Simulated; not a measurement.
# SnSb2Br6, r2SCAN with spin-orbit coupling: a self-consistent calculation at fixed positions

Program: an electronic-structure code (development build), plane waves with its own PAW datasets. The cell is a known structure type with other elements put in, then strained and with its atoms displaced. It was generated, and needn't be a real material.

## Input

Lengths are in Å, energies in eV and positions fractional. Keys for the starting density, mixing and convergence are left out.

```yaml
crystal:
  lattice:
    - [0.033458, 5.308687, 5.158169]
    - [5.217332, 0.046822, 5.144805]
    - [5.145028, 5.223019, 0.119126]
  atoms:
    - { symbol: Sn, position: [0.975324, 0.008983, 0.014694] }
    - { symbol: Sb, position: [0.249609, 0.256007, 0.243078] }
    - { symbol: Sb, position: [0.730623, 0.732856, 0.763904] }
    - { symbol: Br, position: [0.782438, 0.209739, 0.272428] }
    - { symbol: Br, position: [0.239293, 0.790917, 0.255201] }
    - { symbol: Br, position: [0.252261, 0.74085, 0.764629] }
    - { symbol: Br, position: [0.760953, 0.22338, 0.774691] }
    - { symbol: Br, position: [0.247321, 0.241358, 0.768355] }
    - { symbol: Br, position: [0.75718, 0.745077, 0.252456] }
kpoints:
  mp_grid: { grid: [3, 3, 3], shift: [0.0, 0.0, 0.0] }
magnetization:
  noncollinear: true
  spin_orbit: true
scf:
  occupations: { method: fermi_dirac, width: 0.0205 }
hamiltonian:
  pseudopotentials: { kind: paw_fr }
  xc: r2scan
basis:
  ecutwfc: 500
```

## Result

- Free energy: -35741.6053 eV per cell, -3971.2895 eV per atom (its zero depends on the PAW datasets)
- Energy extrapolated to zero smearing: -35741.6015 eV per cell
- Valence electrons: 86
- k-points at the start of the run: 14
- Spin: spinor wavefunctions, with every site's spin moment under 0.01 μB

Electrons near each atom are the smooth valence density's integral over a sphere (radii in Å: Sn 1.40, Sb 1.40, Br 1.40). The spheres may overlap, only waves up to 11 Å⁻¹ are summed, and the values aren't ionic charges.

| Atom | Electrons |
|---|---|
| Sn 1 | 12.43 |
| Sb 2 | 12.70 |
| Sb 3 | 12.70 |
| Br 4 | 6.17 |
| Br 5 | 6.06 |
| Br 6 | 6.04 |
| Br 7 | 6.16 |
| Br 8 | 6.08 |
| Br 9 | 6.13 |

Long-wave Fourier components of the smooth valence density, as its integral over the cell times exp(-iG·r), in electrons:

| h k l | d, Å | Re | Im |
|---|---|---|---|
| 1 1 1 | 6.042 | 12.2 | 0.29 |
| 1 0 0 | 5.987 | 12.2 | 1.50 |
| 0 1 0 | 5.969 | 13.4 | -0.60 |
| 0 0 1 | 5.857 | 14.2 | -1.18 |
| 1 0 1 | 5.241 | -2.79 | -2.40 |
| 0 1 1 | 5.163 | -2.92 | -4.02 |
| 1 1 0 | 5.090 | -2.52 | -1.49 |
| 2 1 1 | 3.699 | 21.2 | 4.44 |
| 1 -1 0 | 3.693 | 22.3 | 3.77 |
| 1 1 2 | 3.664 | 21.9 | 2.73 |
| 1 2 1 | 3.663 | 21.0 | -0.32 |
| 0 1 -1 | 3.605 | 21.4 | 2.27 |
| 1 0 -1 | 3.588 | 21.0 | 4.18 |
| 2 0 1 | 3.171 | 9.27 | 1.52 |

A later search on this cell and these settings reached a state 45 meV per atom lower, so the state above isn't the ground state.
